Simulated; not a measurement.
# TbB2Ru3, r2SCAN: a self-consistent calculation at fixed positions

Program: an electronic-structure code (development build), plane waves with its own PAW datasets. The cell is a known structure type with other elements put in, at an estimated volume. It was generated, and needn't be a real material.

## Input

Lengths are in Å, energies in eV and positions fractional. Keys for the starting density, mixing and convergence are left out.

```yaml
crystal:
  lattice:
    - [5.53045, 0.0, 0.0]
    - [-2.765225, 4.789515, 0.0]
    - [0.0, 0.0, 3.055319]
  atoms:
    - { symbol: Tb, position: [0.0, 0.0, 0.0] }
    - { symbol: B, position: [0.3333, 0.6667, 0.0] }
    - { symbol: B, position: [0.6666, 0.3333, 0.0] }
    - { symbol: Ru, position: [0.5, 0.0, 0.5] }
    - { symbol: Ru, position: [0.5, 0.5, 0.5] }
    - { symbol: Ru, position: [0.0, 0.5, 0.5] }
kpoints:
  mp_grid: { grid: [4, 4, 6], shift: [0.0, 0.0, 0.5] }
magnetization:
  spin_polarized: false
scf:
  occupations: { method: fermi_dirac, width: 0.0103 }
  lower_state_search: standard
hamiltonian:
  pseudopotentials: { kind: paw }
  xc: r2scan
basis:
  ecutwfc: 500
```

## Result

- Free energy: -27939.2795 eV per cell, -4656.5466 eV per atom (its zero depends on the PAW datasets)
- Energy extrapolated to zero smearing: -27939.2785 eV per cell
- Valence electrons: 73
- k-points at the start of the run: 48 (the crystal's symmetry wasn't imposed)
- Spin: not polarised

Electrons near each atom are the smooth valence density's integral over a sphere (radii in Å: Tb 1.40, B 1.15, Ru 1.40). The spheres may overlap, only waves up to 11 Å⁻¹ are summed, and the values aren't ionic charges.

| Atom | Electrons |
|---|---|
| Tb 1 | 16.84 |
| B 2 | 3.08 |
| B 3 | 3.08 |
| Ru 4 | 15.47 |
| Ru 5 | 15.47 |
| Ru 6 | 15.47 |

Long-wave Fourier components of the smooth valence density, as its integral over the cell times exp(-iG·r), in electrons:

| h k l | d, Å | Re | Im |
|---|---|---|---|
| 0 1 0 | 4.790 | -0.03 | 0.00 |
| 1 0 0 | 4.790 | -0.03 | 0.00 |
| 1 -1 0 | 4.790 | -0.03 | 0.00 |
| 0 0 1 | 3.055 | -14.9 | 0.00 |
| 1 1 0 | 2.765 | 4.08 | 0.00 |
| 1 -2 0 | 2.765 | 4.08 | 0.00 |
| 2 -1 0 | 2.765 | 4.08 | 0.00 |
| 0 1 1 | 2.576 | 17.3 | 0.00 |
| 0 1 -1 | 2.576 | 17.3 | 0.00 |
| 1 0 1 | 2.576 | 17.3 | 0.00 |
| 1 0 -1 | 2.576 | 17.3 | 0.00 |
| 1 -1 1 | 2.576 | 17.3 | 0.00 |
| 1 -1 -1 | 2.576 | 17.3 | 0.00 |
| 0 2 0 | 2.395 | 31.1 | 0.00 |

This state isn't known to be the ground state.
